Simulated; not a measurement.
# Au, PBE: a self-consistent calculation at fixed positions

Program: an electronic-structure code (development build), plane waves with its own PAW datasets. The cell matches entry 9012953 of the Crystallography Open Database, at 1.051 times its volume per atom.

## Input

Lengths are in Å, energies in eV and positions fractional. Keys for the starting density, mixing and convergence are left out.

```yaml
crystal:
  lattice:
    - [0.0, 2.069244, 2.069244]
    - [2.069244, 0.0, 2.069244]
    - [2.069244, 2.069244, 0.0]
  atoms:
    - { symbol: Au, position: [0.0, 0.0, 0.0] }
kpoints:
  mp_grid: { grid: [7, 7, 7], shift: [0.0, 0.0, 0.0] }
magnetization:
  spin_polarized: false
scf:
  occupations: { method: fermi_dirac }
  lower_state_search: "off"
hamiltonian:
  pseudopotentials: { kind: paw }
  xc: pbe
basis:
  ecutwfc: 420
```

## Result

- Free energy: -13149.3802 eV per cell, -13149.3802 eV per atom (its zero depends on the PAW datasets)
- Energy extrapolated to zero smearing: -13149.3785 eV per cell
- Valence electrons: 19
- k-points at the start of the run: 20
- Spin: not polarised

Electrons near each atom are the smooth valence density's integral over a sphere (radii in Å: Au 1.40). The spheres may overlap, only waves up to 11 Å⁻¹ are summed, and the values aren't ionic charges.

| Atom | Electrons |
|---|---|
| Au 1 | 17.82 |

Long-wave Fourier components of the smooth valence density, as its integral over the cell times exp(-iG·r), in electrons:

| h k l | d, Å | Re | Im |
|---|---|---|---|
| 0 0 1 | 2.389 | 9.17 | 0.00 |
| 0 1 0 | 2.389 | 9.17 | 0.00 |
| 1 0 0 | 2.389 | 9.17 | 0.00 |
| 1 1 1 | 2.389 | 9.17 | 0.00 |
| 0 1 1 | 2.069 | 7.48 | 0.00 |
| 1 0 1 | 2.069 | 7.48 | 0.00 |
| 1 1 0 | 2.069 | 7.48 | 0.00 |
| 0 1 -1 | 1.463 | 3.54 | 0.00 |
| 1 0 -1 | 1.463 | 3.54 | 0.00 |
| 1 1 2 | 1.463 | 3.54 | 0.00 |
| 1 -1 0 | 1.463 | 3.54 | 0.00 |
| 1 2 1 | 1.463 | 3.54 | 0.00 |
| 2 1 1 | 1.463 | 3.54 | 0.00 |
| 0 1 2 | 1.248 | 2.02 | 0.00 |

This state isn't known to be the ground state.
